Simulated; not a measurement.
# B3SCa4N6, PBE: a self-consistent calculation at fixed positions

Program: an electronic-structure code (development build), plane waves with its own PAW datasets. The cell is a known structure type with other elements put in, at an estimated volume. It was generated, and needn't be a real material.

## Input

Lengths are in Å, energies in eV and positions fractional. Keys for the starting density, mixing and convergence are left out.

```yaml
crystal:
  lattice:
    - [-3.663395, 3.663395, 3.663395]
    - [3.663395, -3.663395, 3.663395]
    - [3.663395, 3.663395, -3.663395]
  atoms:
    - { symbol: B, position: [0.0, 0.5, 0.5] }
    - { symbol: B, position: [0.5, 0.0, 0.5] }
    - { symbol: B, position: [0.5, 0.5, 0.0] }
    - { symbol: S, position: [0.0, 0.0, 0.0] }
    - { symbol: Ca, position: [0.5, 0.5, 0.5] }
    - { symbol: Ca, position: [0.5, 0.0, 0.0] }
    - { symbol: Ca, position: [0.0, 0.0, 0.5] }
    - { symbol: Ca, position: [0.0, 0.5, 0.0] }
    - { symbol: "N", position: [0.0, 0.313, 0.313] }
    - { symbol: "N", position: [0.313, 0.0, 0.313] }
    - { symbol: "N", position: [0.0, 0.687, 0.687] }
    - { symbol: "N", position: [0.687, 0.0, 0.687] }
    - { symbol: "N", position: [0.313, 0.313, 0.0] }
    - { symbol: "N", position: [0.687, 0.687, 0.0] }
kpoints:
  mp_grid: { grid: [4, 4, 4], shift: [0.0, 0.0, 0.0] }
magnetization:
  spin_polarized: false
scf:
  occupations: { method: tetrahedron }
  lower_state_search: "off"
hamiltonian:
  pseudopotentials: { kind: paw }
  xc: pbe
basis:
  ecutwfc: 420
```

## Result

- Free energy: -10947.6305 eV per cell, -781.9736 eV per atom (its zero depends on the PAW datasets)
- Valence electrons: 85
- k-points at the start of the run: 8
- Spin: not polarised

Electrons near each atom are the smooth valence density's integral over a sphere (radii in Å: B 1.15, S 1.32, Ca 1.40, N 1.02). The spheres may overlap, only waves up to 11 Å⁻¹ are summed, and the values aren't ionic charges.

| Atom | Electrons |
|---|---|
| B 1 | 4.20 |
| B 2 | 4.20 |
| B 3 | 4.20 |
| S 4 | 5.10 |
| Ca 5 | 8.43 |
| Ca 6 | 8.43 |
| Ca 7 | 8.43 |
| Ca 8 | 8.43 |
| N 9 | 5.02 |
| N 10 | 5.02 |
| N 11 | 5.02 |
| N 12 | 5.02 |
| N 13 | 5.02 |
| N 14 | 5.02 |

Long-wave Fourier components of the smooth valence density, as its integral over the cell times exp(-iG·r), in electrons:

| h k l | d, Å | Re | Im |
|---|---|---|---|
| 0 0 1 | 5.181 | 4.39 | 0.00 |
| 0 1 0 | 5.181 | 4.39 | 0.00 |
| 0 1 -1 | 5.181 | 4.39 | 0.00 |
| 1 0 0 | 5.181 | 4.39 | 0.00 |
| 1 0 -1 | 5.181 | 4.39 | 0.00 |
| 1 -1 0 | 5.181 | 4.39 | 0.00 |
| 1 1 -1 | 3.663 | -7.32 | 0.00 |
| 1 -1 1 | 3.663 | -7.32 | 0.00 |
| 1 -1 -1 | 3.663 | -7.32 | 0.00 |
| 0 1 1 | 2.991 | -9.14 | 0.00 |
| 0 1 -2 | 2.991 | -9.14 | 0.00 |
| 0 2 -1 | 2.991 | -9.14 | 0.00 |
| 1 0 1 | 2.991 | -9.14 | 0.00 |
| 1 0 -2 | 2.991 | -9.14 | 0.00 |

This state isn't known to be the ground state.
